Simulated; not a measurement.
# Ca2H2Cl2, r2SCAN: a self-consistent calculation at fixed positions

Program: an electronic-structure code (development build), plane waves with its own PAW datasets. The cell is strained, with displaced atoms. It was generated, and needn't be a real material.

## Input

Lengths are in Å, energies in eV and positions fractional. Keys for the starting density, mixing and convergence are left out.

```yaml
crystal:
  lattice:
    - [3.93194, -0.02478, -0.029272]
    - [-0.02478, 3.883541, 0.007118]
    - [-0.052151, 0.012682, 6.958344]
  atoms:
    - { symbol: Ca, position: [0.942973, 0.456571, 0.211642] }
    - { symbol: Ca, position: [0.433809, 0.944305, 0.829903] }
    - { symbol: H, position: [0.092942, 0.990576, 0.986744] }
    - { symbol: H, position: [0.522442, 0.519709, 0.006583] }
    - { symbol: Cl, position: [0.002356, 0.507125, 0.757625] }
    - { symbol: Cl, position: [0.501747, 0.959248, 0.320382] }
kpoints:
  mp_grid: { grid: [5, 5, 3], shift: [0.5, 0.0, 0.5] }
magnetization:
  spin_polarized: false
scf:
  occupations: { method: fermi_dirac, width: 0.0188 }
  lower_state_search: "off"
hamiltonian:
  pseudopotentials: { kind: paw }
  xc: r2scan
basis:
  ecutwfc: 500
```

## Result

- Free energy: -5850.6058 eV per cell, -975.1010 eV per atom (its zero depends on the PAW datasets)
- Energy extrapolated to zero smearing: -5850.6058 eV per cell
- Valence electrons: 36
- k-points at the start of the run: 38
- Spin: not polarised

Electrons near each atom are the smooth valence density's integral over a sphere (radii in Å: Ca 1.40, H 0.66, Cl 1.28). The spheres may overlap, only waves up to 11 Å⁻¹ are summed, and the values aren't ionic charges.

| Atom | Electrons |
|---|---|
| Ca 1 | 8.38 |
| Ca 2 | 8.68 |
| H 3 | 0.73 |
| H 4 | 0.70 |
| Cl 5 | 6.33 |
| Cl 6 | 6.28 |

Long-wave Fourier components of the smooth valence density, as its integral over the cell times exp(-iG·r), in electrons:

| h k l | d, Å | Re | Im |
|---|---|---|---|
| 0 0 1 | 6.958 | 5.98 | -0.12 |
| 1 0 0 | 3.931 | -0.04 | -0.79 |
| 0 1 0 | 3.883 | -0.26 | 2.12 |
| 0 0 2 | 3.479 | -14.0 | 6.06 |
| 1 0 -1 | 3.445 | -4.01 | 1.37 |
| 1 0 1 | 3.401 | 4.97 | -3.62 |
| 0 1 1 | 3.396 | -3.25 | 3.49 |
| 0 1 -1 | 3.386 | 2.21 | -2.81 |
| 1 -1 0 | 2.780 | -15.2 | -0.54 |
| 1 1 0 | 2.745 | -12.5 | -7.79 |
| 1 0 -2 | 2.625 | -5.36 | 7.10 |
| 0 1 2 | 2.596 | 0.18 | 7.98 |
| 1 -1 -1 | 2.594 | -1.79 | -1.10 |
| 0 1 -2 | 2.587 | 5.37 | -8.33 |

This state isn't known to be the ground state.
